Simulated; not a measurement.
# Zn7Pr7, PBE: a self-consistent calculation at fixed positions

Program: an electronic-structure code (development build), plane waves with its own PAW datasets. The cell is a slab in vacuum. It was generated, and needn't be a real material.

## Input

Lengths are in Å, energies in eV and positions fractional. Keys for the starting density, mixing and convergence are left out.

```yaml
crystal:
  lattice:
    - [3.569148, 0.0, 0.0]
    - [0.115802, -3.553719, 0.0]
    - [0.0, 0.0, 37.464236]
  atoms:
    - { symbol: Zn, position: [0.006545, 0.970131, 0.023812] }
    - { symbol: Zn, position: [0.061767, 0.986101, 0.117085] }
    - { symbol: Zn, position: [0.115453, 0.01515, 0.209137] }
    - { symbol: Zn, position: [0.140842, 0.004136, 0.304388] }
    - { symbol: Zn, position: [0.194766, 0.984173, 0.396464] }
    - { symbol: Zn, position: [0.268487, 0.97707, 0.493118] }
    - { symbol: Zn, position: [0.300919, 0.972402, 0.584927] }
    - { symbol: Pr, position: [0.518929, 0.494232, 0.067218] }
    - { symbol: Pr, position: [0.592238, 0.490774, 0.165241] }
    - { symbol: Pr, position: [0.598515, 0.477002, 0.258894] }
    - { symbol: Pr, position: [0.715291, 0.472285, 0.35023] }
    - { symbol: Pr, position: [0.735512, 0.501422, 0.445201] }
    - { symbol: Pr, position: [0.785742, 0.463951, 0.538798] }
    - { symbol: Pr, position: [0.850534, 0.478524, 0.633986] }
kpoints:
  mp_grid: { grid: [5, 5, 1], shift: [0.0, 0.0, 0.0] }
magnetization:
  spin_polarized: false
scf:
  occupations: { method: fermi_dirac }
  lower_state_search: "off"
hamiltonian:
  pseudopotentials: { kind: paw }
  xc: pbe
basis:
  ecutwfc: 420
```

## Result

- Free energy: -71773.0760 eV per cell, -5126.6483 eV per atom (its zero depends on the PAW datasets)
- Energy extrapolated to zero smearing: -71771.5911 eV per cell
- Valence electrons: 175
- k-points at the start of the run: 13
- Spin: not polarised

Electrons near each atom are the smooth valence density's integral over a sphere (radii in Å: Zn 1.40, Pr 1.40). The spheres may overlap, only waves up to 11 Å⁻¹ are summed, and the values aren't ionic charges.

| Atom | Electrons |
|---|---|
| Zn 1 | 11.09 |
| Zn 2 | 11.27 |
| Zn 3 | 11.33 |
| Zn 4 | 11.38 |
| Zn 5 | 11.32 |
| Zn 6 | 11.34 |
| Zn 7 | 11.33 |
| Pr 8 | 10.51 |
| Pr 9 | 10.53 |
| Pr 10 | 10.53 |
| Pr 11 | 10.55 |
| Pr 12 | 10.52 |
| Pr 13 | 10.54 |
| Pr 14 | 10.46 |

Long-wave Fourier components of the smooth valence density, as its integral over the cell times exp(-iG·r), in electrons:

| h k l | d, Å | Re | Im |
|---|---|---|---|
| 0 0 1 | 37.464 | -35.3 | -65.7 |
| 0 0 2 | 18.732 | 19.1 | -29.1 |
| 0 0 3 | 12.488 | -1.80 | 0.32 |
| 0 0 4 | 9.366 | -6.51 | -18.8 |
| 0 0 5 | 7.493 | 8.08 | -9.03 |
| 0 0 6 | 6.244 | -0.04 | -2.83 |
| 0 0 7 | 5.352 | -3.16 | -12.8 |
| 0 0 8 | 4.683 | 3.97 | -6.83 |
| 0 0 9 | 4.163 | -4.18 | -1.07 |
| 0 0 10 | 3.746 | 7.89 | -8.48 |
| 1 0 0 | 3.567 | 14.8 | -9.24 |
| 0 1 0 | 3.554 | 16.2 | -0.04 |
| 1 0 1 | 3.551 | -1.91 | -1.19 |
| 1 0 -1 | 3.551 | 11.2 | 7.75 |

This state isn't known to be the ground state.
